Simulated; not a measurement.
# Ca4Au8, PBE: a self-consistent calculation at fixed positions

Program: an electronic-structure code (development build), plane waves with its own PAW datasets. The cell is strained, with displaced atoms. It was generated, and needn't be a real material.

## Input

Lengths are in Å, energies in eV and positions fractional. Keys for the starting density, mixing and convergence are left out.

```yaml
crystal:
  lattice:
    - [-2.315292, 3.594501, 4.009784]
    - [6.689881, 3.510244, 3.937703]
    - [2.250405, 3.476351, -3.942918]
  atoms:
    - { symbol: Ca, position: [0.506178, 0.27114, 0.722064] }
    - { symbol: Ca, position: [0.003942, 0.783931, 0.6806] }
    - { symbol: Ca, position: [0.950232, 0.222384, 0.244742] }
    - { symbol: Ca, position: [0.468965, 0.71528, 0.283735] }
    - { symbol: Au, position: [0.168672, 0.087346, 0.904967] }
    - { symbol: Au, position: [0.59831, 0.598953, 0.88848] }
    - { symbol: Au, position: [0.515386, 0.060927, 0.291651] }
    - { symbol: Au, position: [0.053472, 0.601425, 0.283964] }
    - { symbol: Au, position: [0.318171, 0.439332, 0.102991] }
    - { symbol: Au, position: [0.884595, 0.875447, 0.15402] }
    - { symbol: Au, position: [0.016234, 0.428131, 0.705334] }
    - { symbol: Au, position: [0.44623, 0.932391, 0.755371] }
kpoints:
  mp_grid: { grid: [4, 3, 4], shift: [0.0, 0.5, 0.5] }
magnetization:
  spin_polarized: false
scf:
  occupations: { method: fermi_dirac }
  lower_state_search: "off"
hamiltonian:
  pseudopotentials: { kind: paw }
  xc: pbe
basis:
  ecutwfc: 420
```

## Result

- Free energy: -112464.4347 eV per cell, -9372.0362 eV per atom (its zero depends on the PAW datasets)
- Energy extrapolated to zero smearing: -112464.3676 eV per cell
- Valence electrons: 192
- k-points at the start of the run: 24
- Spin: not polarised

Electrons near each atom are the smooth valence density's integral over a sphere (radii in Å: Ca 1.40, Au 1.40). The spheres may overlap, only waves up to 11 Å⁻¹ are summed, and the values aren't ionic charges.

| Atom | Electrons |
|---|---|
| Ca 1 | 8.49 |
| Ca 2 | 8.53 |
| Ca 3 | 8.43 |
| Ca 4 | 8.54 |
| Au 5 | 18.25 |
| Au 6 | 17.93 |
| Au 7 | 17.99 |
| Au 8 | 18.59 |
| Au 9 | 18.13 |
| Au 10 | 18.42 |
| Au 11 | 18.04 |
| Au 12 | 18.20 |

Long-wave Fourier components of the smooth valence density, as its integral over the cell times exp(-iG·r), in electrons:

| h k l | d, Å | Re | Im |
|---|---|---|---|
| 0 1 0 | 7.774 | -0.45 | 10.2 |
| 1 0 0 | 5.330 | -0.15 | -18.5 |
| 1 1 0 | 5.322 | -33.7 | 6.21 |
| 0 0 1 | 5.224 | 29.9 | -3.92 |
| 0 1 1 | 5.197 | 7.66 | -1.58 |
| 1 0 -1 | 4.584 | -11.4 | 0.83 |
| 1 1 -1 | 3.957 | -33.4 | -3.88 |
| 1 -1 -1 | 3.940 | 27.2 | 2.89 |
| 0 2 0 | 3.887 | 28.5 | -4.25 |
| 1 -1 0 | 3.829 | -1.20 | 2.65 |
| 1 2 0 | 3.821 | -13.0 | -6.34 |
| 0 1 -1 | 3.797 | -8.16 | 1.13 |
| 0 2 1 | 3.766 | -3.76 | 1.34 |
| 1 1 1 | 3.534 | 52.2 | -12.7 |

This state isn't known to be the ground state.
